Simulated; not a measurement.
# DyF2, PBE +U with spin-orbit coupling: a self-consistent calculation at fixed positions

Program: an electronic-structure code (development build), plane waves with its own PAW datasets. The cell is a known structure type with other elements put in, at an estimated volume, with no exact symmetry. It was generated, and needn't be a real material.

## Input

Lengths are in Å, energies in eV and positions fractional. Keys for the starting density, mixing and convergence are left out.

```yaml
crystal:
  lattice:
    - [0.0, 2.90038899, 2.90038899]
    - [2.90038899, 0.0, 2.90038899]
    - [2.90038899, 2.90038899, 0.0]
  atoms:
    - { symbol: Dy, position: [0.993587145, 0.004332435, 0.004806438] }
    - { symbol: F, position: [0.230175075, 0.25775047, 0.272751312] }
    - { symbol: F, position: [0.754072594, 0.730664183, 0.762386754] }
kpoints:
  mp_grid: { grid: [5, 5, 5], shift: [0.0, 0.0, 0.0] }
magnetization:
  noncollinear: true
  spin_orbit: true
scf:
  occupations: { method: fermi_dirac }
hamiltonian:
  pseudopotentials: { kind: paw_fr }
  xc: pbe
  hubbard:
    projectors: all-electron-ortho-atomic
    sites: [{ species: Dy, l: f, u_eff: 7.1 }]
basis:
  ecutwfc: 420
```

## Result

- Free energy: -12236.2526 eV per cell, -4078.7509 eV per atom (its zero depends on the PAW datasets)
- Energy extrapolated to zero smearing: -12236.2526 eV per cell
- Valence electrons: 34
- k-points at the start of the run: 63
- Spin: spinor wavefunctions, with every site's spin moment under 0.01 μB

Electrons near each atom are the smooth valence density's integral over a sphere (radii in Å: Dy 1.40, F 0.96). The spheres may overlap, only waves up to 11 Å⁻¹ are summed, and the values aren't ionic charges.

| Atom | Electrons |
|---|---|
| Dy 1 | 17.91 |
| F 2 | 6.71 |
| F 3 | 6.71 |

Eigenvalues of the Hubbard occupation matrices (spin and orbital together):

- Dy 1 4f: 0.00 0.00 0.00 0.00 1.00 1.00 1.00 1.00 1.00 1.00 1.00 1.00 1.00 1.00

Long-wave Fourier components of the smooth valence density, as its integral over the cell times exp(-iG·r), in electrons:

| h k l | d, Å | Re | Im |
|---|---|---|---|
| 0 0 1 | 3.349 | 13.4 | -0.38 |
| 0 1 0 | 3.349 | 12.8 | -0.41 |
| 1 0 0 | 3.349 | 14.7 | 0.60 |
| 1 1 1 | 3.349 | 14.3 | -0.25 |
| 0 1 1 | 2.900 | 1.78 | 0.08 |
| 1 0 1 | 2.900 | 1.72 | 0.79 |
| 1 1 0 | 2.900 | 1.73 | -0.77 |
| 0 1 -1 | 2.051 | 17.2 | 1.23 |
| 1 0 -1 | 2.051 | 17.2 | 1.95 |
| 1 1 2 | 2.051 | 17.2 | -1.54 |
| 1 -1 0 | 2.051 | 17.2 | 0.72 |
| 1 2 1 | 2.051 | 17.3 | -0.31 |
| 2 1 1 | 2.051 | 17.3 | 0.42 |
| 0 1 2 | 1.749 | 8.32 | -0.83 |

A later search on this cell and these settings reached a lower state, so the state above isn't the ground state. An open f shell has many self-consistent states, and a run often ends in a higher one.
